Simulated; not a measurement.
# Br5Cu4Rb2, a composed functional: a self-consistent calculation at fixed positions

Program: an electronic-structure code (development build), plane waves with its own PAW datasets. The cell is a crystal's, with a point defect. It was generated, and needn't be a real material.

## Input

Lengths are in Å, energies in eV and positions fractional. Keys for the starting density, mixing and convergence are left out.

```yaml
crystal:
  lattice:
    - [4.957854, 6.243339, -0.015095]
    - [4.751202, -6.07826, 0.020347]
    - [-0.003105, 0.016736, -5.773223]
  atoms:
    - { symbol: Br, position: [0.592374, 0.805356, 0.753569] }
    - { symbol: Br, position: [0.380225, 0.188709, 0.239054] }
    - { symbol: Br, position: [0.833964, 0.620383, 0.251201] }
    - { symbol: Cu, position: [0.835966, 0.830096, 0.983596] }
    - { symbol: Cu, position: [0.149305, 0.174384, 0.494836] }
    - { symbol: Cu, position: [0.16097, 0.154969, 0.999999] }
    - { symbol: Cu, position: [0.845351, 0.844754, 0.510669] }
    - { symbol: Rb, position: [0.681281, 0.330051, 0.728847] }
    - { symbol: Rb, position: [0.336922, 0.698776, 0.241308] }
    - { symbol: Br, position: [0.134214, 0.874611, 0.764843] }
    - { symbol: Br, position: [0.887642, 0.110637, 0.243574] }
kpoints:
  mp_grid: { grid: [3, 3, 3], shift: [0.5, 0.0, 0.0] }
magnetization:
  spin_polarized: false
scf:
  occupations: { method: fermi_dirac }
  lower_state_search: "off"
hamiltonian:
  pseudopotentials: { kind: paw }
  xc: { exchange: { rpw86: 0.69, b88: 0.31 }, correlation: lyp }
basis:
  ecutwfc: 420
```

## Result

- Free energy: -47242.5239 eV per cell, -4294.7749 eV per atom (its zero depends on the PAW datasets)
- Energy extrapolated to zero smearing: -47242.4803 eV per cell
- Valence electrons: 129
- k-points at the start of the run: 14
- Spin: not polarised

Electrons near each atom are the smooth valence density's integral over a sphere (radii in Å: Br 1.40, Cu 1.40, Rb 1.40). The spheres may overlap, only waves up to 11 Å⁻¹ are summed, and the values aren't ionic charges.

| Atom | Electrons |
|---|---|
| Br 1 | 6.17 |
| Br 2 | 6.23 |
| Br 3 | 6.25 |
| Cu 4 | 18.69 |
| Cu 5 | 18.37 |
| Cu 6 | 18.54 |
| Cu 7 | 18.60 |
| Rb 8 | 7.41 |
| Rb 9 | 7.42 |
| Br 10 | 6.11 |
| Br 11 | 6.20 |

Long-wave Fourier components of the smooth valence density, as its integral over the cell times exp(-iG·r), in electrons:

| h k l | d, Å | Re | Im |
|---|---|---|---|
| 1 0 0 | 7.751 | 34.9 | 4.76 |
| 0 1 0 | 7.501 | 40.1 | 4.98 |
| 1 -1 0 | 6.158 | 66.8 | -4.28 |
| 0 0 1 | 5.773 | 0.61 | -3.11 |
| 1 1 0 | 4.853 | -20.3 | -4.72 |
| 1 0 1 | 4.636 | -10.1 | -3.20 |
| 1 0 -1 | 4.624 | 6.86 | -0.09 |
| 0 1 -1 | 4.585 | 5.35 | -0.51 |
| 0 1 1 | 4.565 | -2.61 | 6.10 |
| 1 -1 1 | 4.224 | 5.47 | -3.23 |
| 1 -1 -1 | 4.200 | -4.45 | -3.34 |
| 2 0 0 | 3.876 | -31.2 | 3.86 |
| 2 -1 0 | 3.828 | 39.5 | -0.05 |
| 0 2 0 | 3.750 | -41.6 | -2.34 |

This state isn't known to be the ground state.
